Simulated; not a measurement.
# SmMn, PBE: a self-consistent calculation at fixed positions

Program: an electronic-structure code (development build), plane waves with its own PAW datasets. The system is an isolated atom, molecule or cluster in a periodic box.

## Input

Lengths are in Å, energies in eV and positions fractional. Keys for the starting density, mixing and convergence are left out.

```yaml
crystal:
  lattice:
    - [14.36941, 0.0, 0.0]
    - [0.0, 12.659286, 0.0]
    - [0.0, 0.0, 11.994174]
  atoms:
    - { symbol: Sm, position: [0.350515259, 0.417890503, 0.557507984], spin: 6.0 }
    - { symbol: Mn, position: [0.649484741, 0.582109497, 0.442492016], spin: 5.0 }
kpoints:
  mp_grid: { grid: [1, 1, 1], shift: [0.0, 0.0, 0.0] }
magnetization:
  spin_polarized: true
scf:
  occupations: { method: fermi_dirac, width: 0.0248 }
hamiltonian:
  pseudopotentials: { kind: paw }
  xc: pbe
basis:
  ecutwfc: 420
```

## Result

- Free energy: -12137.3404 eV per cell, -6068.6702 eV per atom (its zero depends on the PAW datasets)
- Energy extrapolated to zero smearing: -12137.3134 eV per cell
- Valence electrons: 31
- k-points at the start of the run: 1
- Spin: collinear
- Total spin moment of the cell: about -1.1 μB

Electrons near each atom are the smooth valence density's integral over a sphere (radii in Å: Sm 1.40, Mn 1.40). The spheres may overlap, only waves up to 11 Å⁻¹ are summed, and the values aren't ionic charges. The spin moments are the program's own, from other spheres that don't overlap.

| Atom | Electrons | Spin moment, μB |
|---|---|---|
| Sm 1 | 13.64 | -6.07 |
| Mn 2 | 13.56 | 4.98 |

Long-wave Fourier components of the smooth valence density, as its integral over the cell times exp(-iG·r), in electrons:

| h k l | d, Å | Re | Im |
|---|---|---|---|
| 1 0 0 | 14.369 | -17.7 | -0.49 |
| 0 1 0 | 12.659 | -25.9 | -0.27 |
| 0 0 1 | 11.994 | -27.7 | 0.18 |
| 1 1 0 | 9.499 | 3.37 | 0.30 |
| 1 -1 0 | 9.499 | 26.4 | 0.14 |
| 1 0 1 | 9.208 | 24.1 | 0.17 |
| 1 0 -1 | 9.208 | 7.71 | 0.27 |
| 0 1 1 | 8.707 | 28.2 | 0.04 |
| 0 1 -1 | 8.707 | 18.3 | 0.19 |
| 1 1 1 | 7.447 | -12.8 | -0.06 |
| 1 1 -1 | 7.447 | 6.72 | -0.04 |
| 1 -1 1 | 7.447 | -27.7 | -0.01 |
| 1 -1 -1 | 7.447 | -19.7 | -0.05 |
| 2 0 0 | 7.185 | -8.32 | 0.00 |

A later search on this cell and these settings reached a state 16 meV per atom lower, so the state above isn't the ground state.
